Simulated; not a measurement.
# P2Er6, a composed functional +U: a self-consistent calculation at fixed positions

Program: an electronic-structure code (development build), plane waves with its own PAW datasets. The cell is a known structure type with other elements put in, at an estimated volume. It was generated, and needn't be a real material.

## Input

Lengths are in Å, energies in eV and positions fractional. Keys for the starting density, mixing and convergence are left out.

```yaml
crystal:
  lattice:
    - [5.17254, 0.0, 0.0]
    - [-2.58627, 4.479554, 0.0]
    - [0.0, 0.0, 9.137115]
  atoms:
    - { symbol: P, position: [0.3333, 0.6667, 0.25], spin: 0.0 }
    - { symbol: P, position: [0.6666, 0.3333, 0.75], spin: 0.0 }
    - { symbol: Er, position: [0.0, 0.0, 0.25], spin: 3.0 }
    - { symbol: Er, position: [0.0, 0.0, 0.75], spin: 3.0 }
    - { symbol: Er, position: [0.3333, 0.6667, 0.583], spin: 3.0 }
    - { symbol: Er, position: [0.6666, 0.3333, 0.083], spin: 3.0 }
    - { symbol: Er, position: [0.3333, 0.6667, 0.917], spin: 3.0 }
    - { symbol: Er, position: [0.6667, 0.3334, 0.417], spin: 3.0 }
kpoints:
  mp_grid: { grid: [4, 4, 2], shift: [0.0, 0.0, 0.0] }
magnetization:
  spin_polarized: true
scf:
  occupations: { method: fermi_dirac, width: 0.0288 }
hamiltonian:
  pseudopotentials: { kind: paw }
  xc:
    exchange: { pbe: { weight: 1.0, kappa: 1.271, mu: 0.2043 } }
    correlation: pbesol
  hubbard:
    projectors: all-electron-ortho-atomic
    sites: [{ species: Er, l: f, u_eff: 3.78 }]
basis:
  ecutwfc: 420
```

## Result

- Free energy: -74045.2391 eV per cell, -9255.6549 eV per atom (its zero depends on the PAW datasets)
- Energy extrapolated to zero smearing: -74045.2305 eV per cell
- Valence electrons: 142
- k-points at the start of the run: 20
- Spin: collinear
- Total spin moment of the cell: about 13.0 μB

Electrons near each atom are the smooth valence density's integral over a sphere (radii in Å: P 1.39, Er 1.40). The spheres may overlap, only waves up to 11 Å⁻¹ are summed, and the values aren't ionic charges. The spin moments are the program's own, from other spheres that don't overlap.

| Atom | Electrons | Spin moment, μB |
|---|---|---|
| P 1 | 4.40 | -0.01 |
| P 2 | 4.40 | -0.01 |
| Er 3 | 20.08 | 2.12 |
| Er 4 | 20.08 | 2.12 |
| Er 5 | 20.11 | 2.10 |
| Er 6 | 20.11 | 2.10 |
| Er 7 | 20.11 | 2.10 |
| Er 8 | 20.11 | 2.10 |

Long-wave Fourier components of the smooth valence density, as its integral over the cell times exp(-iG·r), in electrons:

| h k l | d, Å | Re | Im |
|---|---|---|---|
| 0 0 2 | 4.569 | -6.18 | 0.00 |
| 0 1 0 | 4.480 | -3.07 | 0.01 |
| 1 0 0 | 4.480 | -3.07 | -0.01 |
| 1 -1 0 | 4.480 | -3.08 | -0.01 |
| 0 1 1 | 4.022 | -24.3 | 0.00 |
| 0 1 -1 | 4.022 | 24.3 | -0.01 |
| 1 0 1 | 4.022 | 24.3 | 0.00 |
| 1 0 -1 | 4.022 | -24.3 | -0.01 |
| 1 -1 1 | 4.022 | -24.3 | -0.01 |
| 1 -1 -1 | 4.022 | 24.3 | 0.01 |
| 0 1 2 | 3.199 | -43.4 | 0.00 |
| 0 1 -2 | 3.199 | -43.4 | 0.01 |
| 1 0 2 | 3.199 | -43.4 | 0.01 |
| 1 0 -2 | 3.199 | -43.4 | -0.01 |

A later search on this cell and these settings reached a lower state, so the state above isn't the ground state. An open f shell has many self-consistent states, and a run often ends in a higher one.
